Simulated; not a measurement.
# Dy2Cu6P5, r2SCAN: a self-consistent calculation at fixed positions

Program: an electronic-structure code (development build), plane waves with its own PAW datasets. The cell is a known structure type with other elements put in, at an estimated volume. It was generated, and needn't be a real material.

## Input

Lengths are in Å, energies in eV and positions fractional. Keys for the starting density, mixing and convergence are left out.

```yaml
crystal:
  lattice:
    - [0.0, 3.952801, 0.0]
    - [3.952801, 0.0, 0.0]
    - [1.976401, 1.976401, -11.939021]
  atoms:
    - { symbol: Dy, position: [0.35104, 0.35104, 0.29792] }
    - { symbol: Dy, position: [0.64896, 0.64896, 0.70208] }
    - { symbol: Cu, position: [0.05232, 0.55232, 0.89536] }
    - { symbol: Cu, position: [0.55232, 0.05232, 0.89536] }
    - { symbol: Cu, position: [0.94768, 0.44768, 0.10464] }
    - { symbol: Cu, position: [0.44768, 0.94768, 0.10464] }
    - { symbol: Cu, position: [0.75, 0.25, 0.5] }
    - { symbol: Cu, position: [0.25, 0.75, 0.5] }
    - { symbol: P, position: [0.5, 0.5, 0.0] }
    - { symbol: P, position: [0.1057, 0.1057, 0.7886] }
    - { symbol: P, position: [0.8943, 0.8943, 0.2114] }
    - { symbol: P, position: [0.1971, 0.1971, 0.6058] }
    - { symbol: P, position: [0.8029, 0.8029, 0.3942] }
kpoints:
  mp_grid: { grid: [5, 5, 2], shift: [0.5, 0.5, 0.5] }
magnetization:
  spin_polarized: false
scf:
  occupations: { method: fermi_dirac }
  lower_state_search: standard
hamiltonian:
  pseudopotentials: { kind: paw }
  xc: r2scan
basis:
  ecutwfc: 500
```

## Result

- Free energy: -64818.1072 eV per cell, -4986.0082 eV per atom (its zero depends on the PAW datasets)
- Energy extrapolated to zero smearing: -64817.7890 eV per cell
- Valence electrons: 179
- k-points at the start of the run: 15
- Spin: not polarised

Electrons near each atom are the smooth valence density's integral over a sphere (radii in Å: Dy 1.40, Cu 1.40, P 1.39). The spheres may overlap, only waves up to 11 Å⁻¹ are summed, and the values aren't ionic charges.

| Atom | Electrons |
|---|---|
| Dy 1 | 17.97 |
| Dy 2 | 17.97 |
| Cu 3 | 19.00 |
| Cu 4 | 19.00 |
| Cu 5 | 19.00 |
| Cu 6 | 19.00 |
| Cu 7 | 18.99 |
| Cu 8 | 18.99 |
| P 9 | 5.06 |
| P 10 | 5.01 |
| P 11 | 5.01 |
| P 12 | 4.99 |
| P 13 | 4.99 |

Long-wave Fourier components of the smooth valence density, as its integral over the cell times exp(-iG·r), in electrons:

| h k l | d, Å | Re | Im |
|---|---|---|---|
| 0 0 1 | 11.939 | 9.89 | 0.00 |
| 0 0 2 | 5.970 | 23.3 | 0.00 |
| 0 0 3 | 3.980 | -32.7 | 0.00 |
| 0 1 0 | 3.900 | -14.2 | 0.00 |
| 1 0 0 | 3.900 | -14.2 | 0.00 |
| 0 1 1 | 3.900 | -14.2 | 0.00 |
| 1 0 1 | 3.900 | -14.2 | 0.00 |
| 0 1 2 | 3.540 | 18.1 | 0.00 |
| 0 1 -1 | 3.540 | 18.1 | 0.00 |
| 1 0 2 | 3.540 | 18.1 | 0.00 |
| 1 0 -1 | 3.540 | 18.1 | 0.00 |
| 0 1 3 | 3.045 | -0.94 | 0.00 |
| 0 1 -2 | 3.045 | -0.95 | 0.00 |
| 1 0 3 | 3.045 | -0.94 | 0.00 |

This state isn't known to be the ground state.
